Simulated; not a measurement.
# La3Mg3Tl3, PBE with spin-orbit coupling: a self-consistent calculation at fixed positions

Program: an electronic-structure code (development build), plane waves with its own PAW datasets. The cell is strained, with displaced atoms. It was generated, and needn't be a real material.

## Input

Lengths are in Å, energies in eV and positions fractional. Keys for the starting density, mixing and convergence are left out.

```yaml
crystal:
  lattice:
    - [7.698261, -0.07067, -0.078939]
    - [-3.910332, 6.968179, -0.077616]
    - [-0.048279, -0.082687, 4.838468]
  atoms:
    - { symbol: La, position: [0.463779, 0.992475, 0.978628] }
    - { symbol: La, position: [0.565542, 0.532624, 0.024465] }
    - { symbol: La, position: [0.01761, 0.443752, 0.009716] }
    - { symbol: Mg, position: [0.725755, 0.984249, 0.444327] }
    - { symbol: Mg, position: [0.278433, 0.216843, 0.475349] }
    - { symbol: Mg, position: [0.990814, 0.716988, 0.468391] }
    - { symbol: Tl, position: [0.991739, 0.012954, 0.983758] }
    - { symbol: Tl, position: [0.681565, 0.35549, 0.478874] }
    - { symbol: Tl, position: [0.372606, 0.678355, 0.459561] }
kpoints:
  mp_grid: { grid: [3, 3, 4], shift: [0.5, 0.0, 0.5] }
magnetization:
  noncollinear: true
  spin_orbit: true
scf:
  occupations: { method: methfessel_paxton, width: 0.013 }
hamiltonian:
  pseudopotentials: { kind: paw_fr }
  xc: pbe
basis:
  ecutwfc: 420
```

## Result

- Free energy: -58979.8144 eV per cell, -6553.3127 eV per atom (its zero depends on the PAW datasets)
- Energy extrapolated to zero smearing: -58979.8144 eV per cell
- Valence electrons: 102
- k-points at the start of the run: 18
- Spin: spinor wavefunctions, with every site's spin moment under 0.01 μB

Electrons near each atom are the smooth valence density's integral over a sphere (radii in Å: La 1.40, Mg 1.40, Tl 1.40). The spheres may overlap, only waves up to 11 Å⁻¹ are summed, and the values aren't ionic charges.

| Atom | Electrons |
|---|---|
| La 1 | 8.19 |
| La 2 | 8.23 |
| La 3 | 8.18 |
| Mg 4 | 9.00 |
| Mg 5 | 8.89 |
| Mg 6 | 8.92 |
| Tl 7 | 11.36 |
| Tl 8 | 11.60 |
| Tl 9 | 11.54 |

Long-wave Fourier components of the smooth valence density, as its integral over the cell times exp(-iG·r), in electrons:

| h k l | d, Å | Re | Im |
|---|---|---|---|
| 0 1 0 | 6.929 | 0.35 | 0.43 |
| 1 -1 0 | 6.782 | 0.84 | -0.70 |
| 1 0 0 | 6.676 | -3.05 | 3.90 |
| 0 0 1 | 4.836 | -13.1 | -9.35 |
| 0 1 -1 | 4.031 | 3.53 | -4.85 |
| 1 -2 0 | 3.993 | 16.2 | 14.9 |
| 1 0 -1 | 3.982 | 6.72 | -2.86 |
| 1 -1 -1 | 3.940 | 3.12 | 4.32 |
| 1 -1 1 | 3.934 | 6.61 | 4.60 |
| 1 1 0 | 3.929 | 7.63 | 3.64 |
| 0 1 1 | 3.903 | 6.94 | -0.78 |
| 1 0 1 | 3.854 | 9.45 | 0.62 |
| 2 -1 0 | 3.848 | 8.62 | -9.91 |
| 0 2 0 | 3.465 | 7.74 | -2.68 |

This state isn't known to be the ground state.
